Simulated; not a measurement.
# AlHf, a composed functional: a self-consistent calculation at fixed positions

Program: an electronic-structure code (development build), plane waves with its own PAW datasets. The system is an isolated atom, molecule or cluster in a periodic box.

## Input

Lengths are in Å, energies in eV and positions fractional. Keys for the starting density, mixing and convergence are left out.

```yaml
crystal:
  lattice:
    - [11.419767, 0.0, 0.0]
    - [0.0, 11.419767, 0.0]
    - [0.0, 0.0, 11.419767]
  atoms:
    - { symbol: Al, position: [0.5, 0.5, 0.36546602], spin: 0.5 }
    - { symbol: Hf, position: [0.5, 0.5, 0.63453398], spin: 0.5 }
kpoints:
  mp_grid: { grid: [1, 1, 1], shift: [0.0, 0.0, 0.0] }
magnetization:
  spin_polarized: true
scf:
  occupations: { method: fermi_dirac, width: 0.0392 }
hamiltonian:
  pseudopotentials: { kind: paw }
  xc: { exchange: pbe, correlation: lda }
basis:
  ecutwfc: 420
```

## Result

- Free energy: -16349.8254 eV per cell, -8174.9127 eV per atom (its zero depends on the PAW datasets)
- Energy extrapolated to zero smearing: -16349.8232 eV per cell
- Valence electrons: 29
- k-points at the start of the run: 1 (the crystal's symmetry wasn't imposed)
- Spin: collinear
- Total spin moment of the cell: about 3.0 μB

Electrons near each atom are the smooth valence density's integral over a sphere (radii in Å: Al 1.40, Hf 1.40). The spheres may overlap, only waves up to 11 Å⁻¹ are summed, and the values aren't ionic charges. The spin moments are the program's own, from other spheres that don't overlap.

| Atom | Electrons | Spin moment, μB |
|---|---|---|
| Al 1 | 1.63 | 0.38 |
| Hf 2 | 23.69 | 1.28 |

Long-wave Fourier components of the smooth valence density, as its integral over the cell times exp(-iG·r), in electrons:

| h k l | d, Å | Re | Im |
|---|---|---|---|
| 0 0 1 | 11.420 | -18.4 | 16.7 |
| 0 1 0 | 11.420 | -27.7 | 0.00 |
| 1 0 0 | 11.420 | -27.7 | 0.00 |
| 0 1 1 | 8.075 | 17.6 | -16.3 |
| 0 1 -1 | 8.075 | 17.6 | 16.3 |
| 1 0 1 | 8.075 | 17.6 | -16.3 |
| 1 0 -1 | 8.075 | 17.6 | 16.3 |
| 1 1 0 | 8.075 | 26.5 | 0.00 |
| 1 -1 0 | 8.075 | 26.5 | -0.01 |
| 1 1 1 | 6.593 | -17.0 | 15.9 |
| 1 1 -1 | 6.593 | -17.0 | -15.9 |
| 1 -1 1 | 6.593 | -17.0 | 15.9 |
| 1 -1 -1 | 6.593 | -17.0 | -15.9 |
| 0 0 2 | 5.710 | -2.73 | -20.7 |

This state isn't known to be the ground state.
